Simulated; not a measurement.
# Ho4Ge8Ir4, r2SCAN: a self-consistent calculation at fixed positions

Program: an electronic-structure code (development build), plane waves with its own PAW datasets. The cell is disordered. It was generated, and needn't be a real material.

## Input

Lengths are in Å, energies in eV and positions fractional. Keys for the starting density, mixing and convergence are left out.

```yaml
crystal:
  lattice:
    - [6.24315, 1.286238, -0.353804]
    - [-0.614182, 6.475113, -0.525635]
    - [0.037932, 0.408752, 8.162977]
  atoms:
    - { symbol: Ho, position: [0.463848, 0.480001, 0.625311] }
    - { symbol: Ho, position: [0.581077, 0.988731, 0.324202] }
    - { symbol: Ge, position: [0.468252, 0.060685, 0.916639] }
    - { symbol: Ge, position: [0.659186, 0.294031, 0.094011] }
    - { symbol: Ge, position: [0.885401, 0.098756, 0.57622] }
    - { symbol: Ge, position: [0.491447, 0.56344, 0.278945] }
    - { symbol: Ho, position: [0.101456, 0.830662, 0.332973] }
    - { symbol: Ho, position: [0.044325, 0.864613, 0.861254] }
    - { symbol: Ge, position: [0.612788, 0.885628, 0.667545] }
    - { symbol: Ge, position: [0.275745, 0.093538, 0.586466] }
    - { symbol: Ge, position: [0.944513, 0.512289, 0.124635] }
    - { symbol: Ge, position: [0.185601, 0.150815, 0.112188] }
    - { symbol: Ir, position: [0.641585, 0.682416, 0.936311] }
    - { symbol: Ir, position: [0.303012, 0.477523, 0.985792] }
    - { symbol: Ir, position: [0.865773, 0.477991, 0.436069] }
    - { symbol: Ir, position: [0.877323, 0.328734, 0.8387] }
kpoints:
  mp_grid: { grid: [3, 3, 3], shift: [0.5, 0.5, 0.5] }
magnetization:
  spin_polarized: false
scf:
  occupations: { method: fermi_dirac }
  lower_state_search: standard
hamiltonian:
  pseudopotentials: { kind: paw }
  xc: r2scan
basis:
  ecutwfc: 500
```

## Result

- Free energy: -127530.7344 eV per cell, -7970.6709 eV per atom (its zero depends on the PAW datasets)
- Energy extrapolated to zero smearing: -127529.9188 eV per cell
- Valence electrons: 264
- k-points at the start of the run: 14
- Spin: not polarised

Electrons near each atom are the smooth valence density's integral over a sphere (radii in Å: Ho 1.40, Ge 1.40, Ir 1.40). The spheres may overlap, only waves up to 11 Å⁻¹ are summed, and the values aren't ionic charges.

| Atom | Electrons |
|---|---|
| Ho 1 | 18.87 |
| Ho 2 | 18.95 |
| Ge 3 | 13.12 |
| Ge 4 | 13.30 |
| Ge 5 | 13.21 |
| Ge 6 | 13.05 |
| Ho 7 | 18.95 |
| Ho 8 | 18.88 |
| Ge 9 | 13.18 |
| Ge 10 | 13.06 |
| Ge 11 | 13.25 |
| Ge 12 | 13.07 |
| Ir 13 | 16.02 |
| Ir 14 | 16.00 |
| Ir 15 | 15.74 |
| Ir 16 | 15.88 |

Long-wave Fourier components of the smooth valence density, as its integral over the cell times exp(-iG·r), in electrons:

| h k l | d, Å | Re | Im |
|---|---|---|---|
| 0 0 1 | 8.164 | 14.2 | 1.99 |
| 0 1 0 | 6.482 | 0.09 | -1.85 |
| 1 0 0 | 6.339 | -12.2 | 12.1 |
| 0 1 -1 | 5.144 | -23.6 | -15.9 |
| 1 0 -1 | 5.100 | 7.81 | -3.55 |
| 0 1 1 | 5.011 | -12.9 | 3.47 |
| 1 0 1 | 4.918 | -1.56 | -9.31 |
| 1 1 0 | 4.807 | 8.29 | -13.3 |
| 1 -1 0 | 4.299 | 3.40 | -15.1 |
| 1 1 -1 | 4.233 | -13.1 | -3.71 |
| 0 0 2 | 4.082 | 11.2 | 10.9 |
| 1 1 1 | 4.057 | -6.17 | 8.32 |
| 1 -1 -1 | 3.816 | 14.1 | -28.0 |
| 1 -1 1 | 3.792 | -16.2 | 13.0 |

This state isn't known to be the ground state.
